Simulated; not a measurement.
# Bi2O9SrTa2, r2SCAN: a self-consistent calculation at fixed positions

Program: an electronic-structure code (development build), plane waves with its own PAW datasets. The cell is strained, with displaced atoms. It was generated, and needn't be a real material.

## Input

Lengths are in Å, energies in eV and positions fractional. Keys for the starting density, mixing and convergence are left out.

```yaml
crystal:
  lattice:
    - [-1.9547388, 2.08265154, 12.76478002]
    - [1.9534785, -1.9278522, 12.74040463]
    - [2.01909732, 1.99221072, -12.74060148]
  atoms:
    - { symbol: Bi, position: [0.19744579, 0.19772121, 0.99415893] }
    - { symbol: Bi, position: [0.8274015, 0.80947083, 0.03063376] }
    - { symbol: O, position: [0.49249523, 0.49711088, 0.9911255] }
    - { symbol: O, position: [0.35156818, 0.32820306, 0.98142784] }
    - { symbol: O, position: [0.6421279, 0.663671, 0.00481534] }
    - { symbol: Sr, position: [0.99037332, 0.02912996, 0.02205543] }
    - { symbol: O, position: [0.76235309, 0.24123649, 0.50756472] }
    - { symbol: O, position: [0.25756928, 0.76130401, 0.52354855] }
    - { symbol: O, position: [0.55625441, 0.09855089, 0.50754367] }
    - { symbol: O, position: [0.07049018, 0.58342693, 0.50268204] }
    - { symbol: O, position: [0.43577811, 0.92246236, 0.50878666] }
    - { symbol: O, position: [0.91116728, 0.41788004, 0.47797336] }
    - { symbol: Ta, position: [0.40402309, 0.40423148, 0.9749671] }
    - { symbol: Ta, position: [0.58695327, 0.57538067, 0.00017367] }
kpoints:
  mp_grid: { grid: [5, 5, 6], shift: [0.5, 0.5, 0.5] }
magnetization:
  spin_polarized: false
scf:
  occupations: { method: fermi_dirac }
  lower_state_search: "off"
hamiltonian:
  pseudopotentials: { kind: paw }
  xc: r2scan
basis:
  ecutwfc: 500
```

## Result

- Free energy: -53393.8225 eV per cell, -3813.8445 eV per atom (its zero depends on the PAW datasets)
- Energy extrapolated to zero smearing: -53393.8220 eV per cell
- Valence electrons: 120
- k-points at the start of the run: 75
- Spin: not polarised

Electrons near each atom are the smooth valence density's integral over a sphere (radii in Å: Bi 1.40, O 0.95, Sr 1.40, Ta 1.40). The spheres may overlap, only waves up to 11 Å⁻¹ are summed, and the values aren't ionic charges.

| Atom | Electrons |
|---|---|
| Bi 1 | 12.45 |
| Bi 2 | 12.36 |
| O 3 | 5.78 |
| O 4 | 5.84 |
| O 5 | 5.78 |
| Sr 6 | 8.02 |
| O 7 | 5.61 |
| O 8 | 5.62 |
| O 9 | 5.83 |
| O 10 | 5.78 |
| O 11 | 5.82 |
| O 12 | 5.78 |
| Ta 13 | 12.19 |
| Ta 14 | 12.13 |

Long-wave Fourier components of the smooth valence density, as the integral over the cell of the density times exp(-iG·r), in electrons:

| h k l | d, Å | Re | Im |
|---|---|---|---|
| 1 1 -1 | 12.752 | 3.72 | 0.54 |
| 2 2 -2 | 6.376 | 5.76 | 0.36 |
| 3 3 -3 | 4.251 | -20.2 | -1.67 |
| 1 0 0 | 4.030 | -12.1 | -0.72 |
| 0 1 -1 | 4.015 | -14.8 | 0.00 |
| 1 0 -1 | 3.924 | -15.5 | 2.92 |
| 0 1 0 | 3.924 | -11.3 | -2.96 |
| 2 1 -1 | 3.691 | -6.77 | 2.00 |
| 1 2 -2 | 3.656 | -3.97 | -0.77 |
| 2 1 -2 | 3.598 | -4.60 | 1.65 |
| 1 2 -1 | 3.597 | -5.86 | -0.15 |
| 3 2 -2 | 3.202 | 27.9 | -1.25 |
| 4 4 -4 | 3.188 | -15.1 | 2.25 |
| 2 3 -3 | 3.164 | 27.6 | 0.91 |

This state isn't known to be the ground state.
